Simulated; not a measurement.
# Cu5, PBE: a self-consistent calculation at fixed positions

Program: an electronic-structure code (development build), plane waves with its own PAW datasets. The cell is a crystal's, with a point defect. It was generated, and needn't be a real material.

## Input

Lengths are in Å, energies in eV and positions fractional. Keys for the starting density, mixing and convergence are left out.

```yaml
crystal:
  lattice:
    - [0.058242, 3.458858, 3.45335]
    - [3.564433, -0.003082, 3.514675]
    - [3.535167, 3.490916, 0.026184]
  atoms:
    - { symbol: Cu, position: [0.226311, 0.259194, 0.253358] }
    - { symbol: Cu, position: [0.583184, 0.652109, 0.610238] }
    - { symbol: Cu, position: [0.143488, 0.6185, 0.621602] }
    - { symbol: Cu, position: [0.682019, 0.581438, 0.161988] }
    - { symbol: Cu, position: [0.590087, 0.128794, 0.647223] }
kpoints:
  mp_grid: { grid: [5, 5, 5], shift: [0.5, 0.0, 0.0] }
magnetization:
  spin_polarized: false
scf:
  occupations: { method: cold, width: 0.0167 }
  lower_state_search: "off"
hamiltonian:
  pseudopotentials: { kind: paw }
  xc: pbe
basis:
  ecutwfc: 420
```

## Result

- Free energy: -33123.0827 eV per cell, -6624.6165 eV per atom (its zero depends on the PAW datasets)
- Energy extrapolated to zero smearing: -33123.0827 eV per cell
- Valence electrons: 95
- k-points at the start of the run: 63
- Spin: not polarised

Electrons near each atom are the smooth valence density's integral over a sphere (radii in Å: Cu 1.40). The spheres may overlap, only waves up to 11 Å⁻¹ are summed, and the values aren't ionic charges.

| Atom | Electrons |
|---|---|
| Cu 1 | 18.10 |
| Cu 2 | 18.65 |
| Cu 3 | 18.61 |
| Cu 4 | 18.65 |
| Cu 5 | 18.50 |

Long-wave Fourier components of the smooth valence density, as its integral over the cell times exp(-iG·r), in electrons:

| h k l | d, Å | Re | Im |
|---|---|---|---|
| 0 1 0 | 4.065 | -25.2 | 4.24 |
| 1 1 1 | 4.059 | -29.4 | -0.66 |
| 0 0 1 | 4.020 | -25.7 | 4.49 |
| 1 0 0 | 3.971 | -21.8 | 2.78 |
| 0 1 1 | 3.520 | -13.8 | 1.08 |
| 1 0 1 | 3.476 | 1.47 | -3.66 |
| 1 1 0 | 3.470 | -17.0 | -1.63 |
| 1 2 1 | 2.503 | 13.3 | -1.24 |
| 1 1 2 | 2.484 | 15.7 | 2.36 |
| 0 1 -1 | 2.469 | 14.5 | -11.5 |
| 1 -1 0 | 2.463 | 9.72 | -0.61 |
| 2 1 1 | 2.443 | 11.0 | -5.19 |
| 1 0 -1 | 2.441 | 12.2 | 12.4 |
| 1 2 2 | 2.135 | 14.0 | -30.8 |

This state isn't known to be the ground state.
